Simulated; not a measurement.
# Fe2As4, r2SCAN: a self-consistent calculation at fixed positions

Program: an electronic-structure code (development build), plane waves with its own PAW datasets. The cell is a known structure type with other elements put in, at an estimated volume. It was generated, and needn't be a real material.

## Input

Lengths are in Å, energies in eV and positions fractional. Keys for the starting density, mixing and convergence are left out.

```yaml
crystal:
  lattice:
    - [5.45137659, 0.0, 0.0]
    - [0.0, 6.11008772, 0.0]
    - [0.0, 0.0, 2.98821947]
  atoms:
    - { symbol: Fe, position: [0.0, 0.0, 0.0] }
    - { symbol: Fe, position: [0.5, 0.5, 0.5] }
    - { symbol: As, position: [0.1883, 0.3564, 0.0] }
    - { symbol: As, position: [0.8117, 0.6436, 0.0] }
    - { symbol: As, position: [0.6883, 0.1436, 0.5] }
    - { symbol: As, position: [0.3117, 0.8564, 0.5] }
kpoints:
  mp_grid: { grid: [4, 3, 6], shift: [0.0, 0.5, 0.0] }
magnetization:
  spin_polarized: false
scf:
  occupations: { method: gaussian, width: 0.0408 }
  lower_state_search: "off"
hamiltonian:
  pseudopotentials: { kind: paw }
  xc: r2scan
basis:
  ecutwfc: 500
```

## Result

- Free energy: -28430.4169 eV per cell, -4738.4028 eV per atom (its zero depends on the PAW datasets)
- Energy extrapolated to zero smearing: -28430.4169 eV per cell
- Valence electrons: 92
- k-points at the start of the run: 24
- Spin: not polarised

Electrons near each atom are the smooth valence density's integral over a sphere (radii in Å: Fe 1.40, As 1.40). The spheres may overlap, only waves up to 11 Å⁻¹ are summed, and the values aren't ionic charges.

| Atom | Electrons |
|---|---|
| Fe 1 | 16.06 |
| Fe 2 | 16.06 |
| As 3 | 14.10 |
| As 4 | 14.10 |
| As 5 | 14.10 |
| As 6 | 14.10 |

Long-wave Fourier components of the smooth valence density, as its integral over the cell times exp(-iG·r), in electrons:

| h k l | d, Å | Re | Im |
|---|---|---|---|
| 1 1 0 | 4.068 | 15.3 | 0.00 |
| 1 -1 0 | 4.068 | 15.3 | 0.00 |
| 0 2 0 | 3.055 | 13.8 | 0.00 |
| 2 0 0 | 2.726 | -5.21 | 0.00 |
| 0 1 1 | 2.684 | -1.55 | 0.00 |
| 0 1 -1 | 2.684 | -1.55 | 0.00 |
| 1 2 0 | 2.665 | 33.1 | 0.00 |
| 1 -2 0 | 2.665 | -33.1 | 0.00 |
| 1 0 1 | 2.620 | 35.0 | 0.00 |
| 1 0 -1 | 2.620 | 35.0 | 0.00 |
| 2 1 0 | 2.489 | -19.2 | 0.00 |
| 2 -1 0 | 2.489 | 19.2 | 0.00 |
| 1 1 1 | 2.408 | -24.7 | 0.00 |
| 1 1 -1 | 2.408 | -24.7 | 0.00 |

This state isn't known to be the ground state.
